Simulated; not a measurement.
# Cr2O4H2Au4Sm4, r2SCAN: a self-consistent calculation at fixed positions

Program: an electronic-structure code (development build), plane waves with its own PAW datasets. The cell is a stack of two films. It was generated, and needn't be a real material.

## Input

Lengths are in Å, energies in eV and positions fractional. Keys for the starting density, mixing and convergence are left out.

```yaml
crystal:
  lattice:
    - [3.356928, 0.017801, 0.023069]
    - [-0.02548, -4.86345, -0.004099]
    - [0.120493, 0.014957, 17.314869]
  atoms:
    - { symbol: Cr, position: [0.609589, 0.062814, 0.102263] }
    - { symbol: Cr, position: [0.127169, 0.5579, 0.220828] }
    - { symbol: O, position: [0.614708, 0.28746, 0.181448] }
    - { symbol: O, position: [0.090697, 0.306165, 0.054977] }
    - { symbol: O, position: [0.570952, 0.805037, 0.013737] }
    - { symbol: O, position: [0.165429, 0.790627, 0.124112] }
    - { symbol: H, position: [0.616586, 0.01473, 0.211313] }
    - { symbol: H, position: [0.095779, 0.60138, 0.094862] }
    - { symbol: Au, position: [0.793555, 0.587157, 0.34277] }
    - { symbol: Au, position: [0.774198, 0.133807, 0.517483] }
    - { symbol: Au, position: [0.789008, 0.632945, 0.700082] }
    - { symbol: Au, position: [0.780882, 0.125837, 0.874826] }
    - { symbol: Sm, position: [0.31942, 0.110094, 0.341806] }
    - { symbol: Sm, position: [0.228054, 0.603457, 0.51764] }
    - { symbol: Sm, position: [0.323591, 0.079907, 0.713515] }
    - { symbol: Sm, position: [0.30044, 0.608307, 0.883454] }
kpoints:
  mp_grid: { grid: [5, 4, 1], shift: [0.5, 0.5, 0.0] }
magnetization:
  spin_polarized: false
scf:
  occupations: { method: gaussian, width: 0.0258 }
  lower_state_search: standard
hamiltonian:
  pseudopotentials: { kind: paw }
  xc: r2scan
basis:
  ecutwfc: 500
```

## Result

- Free energy: -94735.0659 eV per cell, -5920.9416 eV per atom (its zero depends on the PAW datasets)
- Energy extrapolated to zero smearing: -94735.0613 eV per cell
- Valence electrons: 194
- k-points at the start of the run: 10
- Spin: not polarised

Electrons near each atom are the smooth valence density's integral over a sphere (radii in Å: Cr 1.40, O 0.95, H 0.66, Au 1.40, Sm 1.40). The spheres may overlap, only waves up to 11 Å⁻¹ are summed, and the values aren't ionic charges.

| Atom | Electrons |
|---|---|
| Cr 1 | 13.88 |
| Cr 2 | 13.25 |
| O 3 | 5.70 |
| O 4 | 5.48 |
| O 5 | 5.47 |
| O 6 | 5.79 |
| H 7 | 0.57 |
| H 8 | 0.83 |
| Au 9 | 18.07 |
| Au 10 | 17.93 |
| Au 11 | 17.94 |
| Au 12 | 17.91 |
| Sm 13 | 13.78 |
| Sm 14 | 13.76 |
| Sm 15 | 13.79 |
| Sm 16 | 13.70 |

Long-wave Fourier components of the smooth valence density, as its integral over the cell times exp(-iG·r), in electrons:

| h k l | d, Å | Re | Im |
|---|---|---|---|
| 0 0 1 | 17.314 | -4.54 | -3.70 |
| 0 0 2 | 8.657 | -9.75 | 4.45 |
| 0 0 3 | 5.771 | -8.72 | -3.01 |
| 0 1 0 | 4.863 | -1.47 | -1.51 |
| 0 1 -1 | 4.684 | 12.2 | -10.8 |
| 0 1 1 | 4.680 | 7.35 | 8.74 |
| 0 0 4 | 4.328 | -9.56 | -5.50 |
| 0 1 -2 | 4.243 | 10.6 | -1.74 |
| 0 1 2 | 4.237 | 16.2 | -14.0 |
| 0 1 -3 | 3.722 | -6.70 | 32.1 |
| 0 1 3 | 3.716 | -5.44 | -1.18 |
| 0 0 5 | 3.463 | -62.5 | 17.2 |
| 1 0 0 | 3.357 | -1.01 | 12.1 |
| 1 0 1 | 3.304 | -15.6 | -5.60 |

This state isn't known to be the ground state.
